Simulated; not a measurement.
# Te2NbLi, r2SCAN: a self-consistent calculation at fixed positions

Program: an electronic-structure code (development build), plane waves with its own PAW datasets. The cell is a known structure type with other elements put in, then strained and with its atoms displaced. It was generated, and needn't be a real material.

## Input

Lengths are in Å, energies in eV and positions fractional. Keys for the starting density, mixing and convergence are left out.

```yaml
crystal:
  lattice:
    - [4.496525, -0.019154, 0.038967]
    - [-2.26485, 3.866456, 0.039504]
    - [0.061708, 0.107862, 7.101153]
  atoms:
    - { symbol: Te, position: [0.686858, 0.366537, 0.121668] }
    - { symbol: Te, position: [0.348149, 0.703172, 0.617187] }
    - { symbol: Nb, position: [0.333761, 0.670244, 0.999163] }
    - { symbol: Li, position: [0.96941, 0.003443, 0.402609] }
kpoints:
  mp_grid: { grid: [5, 5, 3], shift: [0.0, 0.0, 0.5] }
magnetization:
  spin_polarized: false
scf:
  occupations: { method: fermi_dirac }
  lower_state_search: "off"
hamiltonian:
  pseudopotentials: { kind: paw }
  xc: r2scan
basis:
  ecutwfc: 500
```

## Result

- Free energy: -18759.2305 eV per cell, -4689.8076 eV per atom (its zero depends on the PAW datasets)
- Energy extrapolated to zero smearing: -18759.1644 eV per cell
- Valence electrons: 48
- k-points at the start of the run: 38
- Spin: not polarised

Electrons near each atom are the smooth valence density's integral over a sphere (radii in Å: Te 1.40, Nb 1.40, Li 1.40). The spheres may overlap, only waves up to 11 Å⁻¹ are summed, and the values aren't ionic charges.

| Atom | Electrons |
|---|---|
| Te 1 | 14.30 |
| Te 2 | 14.14 |
| Nb 3 | 11.22 |
| Li 4 | 2.39 |

Long-wave Fourier components of the smooth valence density, as its integral over the cell times exp(-iG·r), in electrons:

| h k l | d, Å | Re | Im |
|---|---|---|---|
| 0 0 1 | 7.098 | 8.84 | -1.57 |
| 1 -1 0 | 3.899 | -14.3 | 6.42 |
| 1 0 0 | 3.869 | -13.2 | -5.70 |
| 0 1 0 | 3.855 | -12.9 | 9.81 |
| 0 0 2 | 3.549 | 10.1 | -19.6 |
| 1 0 1 | 3.441 | 8.88 | 3.97 |
| 0 1 1 | 3.432 | -20.2 | -4.59 |
| 1 -1 -1 | 3.418 | 7.89 | -4.42 |
| 1 -1 1 | 3.417 | -15.8 | -9.00 |
| 1 0 -1 | 3.354 | -16.2 | 8.57 |
| 0 1 -1 | 3.345 | 4.02 | -7.84 |
| 1 0 2 | 2.656 | -2.27 | 4.24 |
| 0 1 2 | 2.652 | -1.03 | 15.2 |
| 1 -1 -2 | 2.625 | -1.67 | -4.66 |

This state isn't known to be the ground state.
